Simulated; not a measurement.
# K2NaF6Mo, r2SCAN: a self-consistent calculation at fixed positions

Program: an electronic-structure code (development build), plane waves with its own PAW datasets. The cell is strained, with displaced atoms. It was generated, and needn't be a real material.

## Input

Lengths are in Å, energies in eV and positions fractional. Keys for the starting density, mixing and convergence are left out.

```yaml
crystal:
  lattice:
    - [-0.021792, 4.276764, 4.384675]
    - [4.32243, 0.118501, 4.244381]
    - [4.448344, 4.262384, -0.007413]
  atoms:
    - { symbol: K, position: [0.224788, 0.211146, 0.291721] }
    - { symbol: K, position: [0.829656, 0.667513, 0.755574] }
    - { symbol: Na, position: [0.477612, 0.523688, 0.507951] }
    - { symbol: F, position: [0.731289, 0.283319, 0.237967] }
    - { symbol: F, position: [0.216164, 0.752574, 0.245613] }
    - { symbol: F, position: [0.212686, 0.731498, 0.777758] }
    - { symbol: F, position: [0.792429, 0.235539, 0.747197] }
    - { symbol: F, position: [0.247984, 0.24294, 0.720467] }
    - { symbol: F, position: [0.75672, 0.75787, 0.297361] }
    - { symbol: Mo, position: [0.020586, 0.95402, 0.02066] }
kpoints:
  mp_grid: { grid: [4, 4, 4], shift: [0.5, 0.5, 0.0] }
magnetization:
  spin_polarized: true
  magnetic_field: 43.16
scf:
  occupations: { method: fermi_dirac, width: 0.089 }
hamiltonian:
  pseudopotentials: { kind: paw }
  xc: r2scan
basis:
  ecutwfc: 500
```

## Result

- Free energy: -14409.7893 eV per cell, -1440.9789 eV per atom (its zero depends on the PAW datasets)
- Energy extrapolated to zero smearing: -14409.7893 eV per cell
- Valence electrons: 83
- k-points at the start of the run: 32
- Spin: collinear
- Total spin moment of the cell: about 3.0 μB

Electrons near each atom are the smooth valence density's integral over a sphere (radii in Å: K 1.40, Na 1.40, F 0.96, Mo 1.40). The spheres may overlap, only waves up to 11 Å⁻¹ are summed, and the values aren't ionic charges. The spin moments are the program's own, from other spheres that don't overlap.

| Atom | Electrons | Spin moment, μB |
|---|---|---|
| K 1 | 7.80 | 0.00 |
| K 2 | 7.85 | 0.00 |
| Na 3 | 8.54 | 0.00 |
| F 4 | 6.70 | 0.01 |
| F 5 | 6.88 | 0.11 |
| F 6 | 6.75 | 0.04 |
| F 7 | 6.74 | 0.04 |
| F 8 | 6.72 | 0.02 |
| F 9 | 6.75 | 0.05 |
| Mo 10 | 12.97 | 1.28 |

Long-wave Fourier components of the smooth valence density, as the integral over the cell of the density times exp(-iG·r), in electrons:

| h k l | d, Å | Re | Im |
|---|---|---|---|
| 1 0 0 | 5.038 | 11.6 | -3.03 |
| 0 0 1 | 5.013 | -0.14 | -0.56 |
| 1 1 1 | 5.009 | 7.19 | 0.35 |
| 0 1 0 | 4.825 | -0.10 | 3.35 |
| 0 1 1 | 4.393 | 17.2 | -1.51 |
| 1 1 0 | 4.315 | 17.0 | 0.82 |
| 1 0 1 | 4.208 | 17.5 | 2.92 |
| 1 0 -1 | 3.133 | 13.2 | -2.45 |
| 1 1 2 | 3.078 | 12.0 | -4.58 |
| 2 1 1 | 3.062 | 13.8 | 2.44 |
| 1 2 1 | 3.027 | 12.9 | 6.63 |
| 1 -1 0 | 3.002 | 10.8 | -7.87 |
| 0 1 -1 | 2.966 | 10.9 | 6.76 |
| 0 1 2 | 2.670 | -2.65 | 2.73 |

This state isn't known to be the ground state.
